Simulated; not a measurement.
# Cr4V2C4, r2SCAN: a self-consistent calculation at fixed positions

Program: an electronic-structure code (development build), plane waves with its own PAW datasets. The cell is a slab in vacuum. It was generated, and needn't be a real material.

## Input

Lengths are in Å, energies in eV and positions fractional. Keys for the starting density, mixing and convergence are left out.

```yaml
crystal:
  lattice:
    - [6.94523, 0.0, 0.0]
    - [-0.005436, 2.803297, 0.0]
    - [0.0, 0.0, 20.57311047]
  atoms:
    - { symbol: Cr, position: [0.935318, 0.294059, 0.46519801] }
    - { symbol: Cr, position: [0.446211, 0.257507, 0.58130079] }
    - { symbol: Cr, position: [0.097409, 0.307039, 0.58683934] }
    - { symbol: Cr, position: [0.574406, 0.316539, 0.46339195] }
    - { symbol: V, position: [0.766549, 0.777826, 0.57265487] }
    - { symbol: V, position: [0.255131, 0.806005, 0.4871495] }
    - { symbol: C, position: [0.73763, 0.806737, 0.41316067] }
    - { symbol: C, position: [0.257339, 0.317023, 0.41822399] }
    - { symbol: C, position: [0.019562, 0.76542, 0.52351086] }
    - { symbol: C, position: [0.517224, 0.809708, 0.52342626] }
kpoints:
  mp_grid: { grid: [3, 6, 1], shift: [0.5, 0.5, 0.0] }
magnetization:
  spin_polarized: false
scf:
  occupations: { method: fermi_dirac }
  lower_state_search: "off"
hamiltonian:
  pseudopotentials: { kind: paw }
  xc: r2scan
efield:
  axis: 3
  dipole_correction: true
basis:
  ecutwfc: 500
```

## Result

- Free energy: -20361.4558 eV per cell, -2036.1456 eV per atom (its zero depends on the PAW datasets)
- Energy extrapolated to zero smearing: -20361.3023 eV per cell
- Valence electrons: 98
- k-points at the start of the run: 9
- Spin: not polarised

Electrons near each atom are the smooth valence density's integral over a sphere (radii in Å: Cr 1.40, V 1.40, C 1.06). The spheres may overlap, only waves up to 11 Å⁻¹ are summed, and the values aren't ionic charges.

| Atom | Electrons |
|---|---|
| Cr 1 | 14.05 |
| Cr 2 | 14.09 |
| Cr 3 | 13.78 |
| Cr 4 | 14.34 |
| V 5 | 12.48 |
| V 6 | 13.57 |
| C 7 | 3.49 |
| C 8 | 3.53 |
| C 9 | 4.43 |
| C 10 | 4.45 |

Long-wave Fourier components of the smooth valence density, as its integral over the cell times exp(-iG·r), in electrons:

| h k l | d, Å | Re | Im |
|---|---|---|---|
| 0 0 1 | 20.573 | -89.9 | 9.55 |
| 0 0 2 | 10.287 | 68.2 | -15.1 |
| 1 0 0 | 6.945 | -0.90 | -0.94 |
| 0 0 3 | 6.858 | -39.8 | 14.3 |
| 1 0 1 | 6.580 | 3.15 | 1.18 |
| 1 0 -1 | 6.580 | -1.34 | 0.44 |
| 1 0 2 | 5.756 | -4.55 | -1.04 |
| 1 0 -2 | 5.756 | 2.80 | -0.09 |
| 0 0 4 | 5.143 | 12.5 | -7.19 |
| 1 0 3 | 4.880 | 4.54 | 0.75 |
| 1 0 -3 | 4.880 | -3.13 | 0.37 |
| 1 0 4 | 4.133 | -3.13 | -0.79 |
| 1 0 -4 | 4.133 | 2.54 | -1.58 |
| 0 0 5 | 4.115 | 7.64 | -4.05 |

This state isn't known to be the ground state.
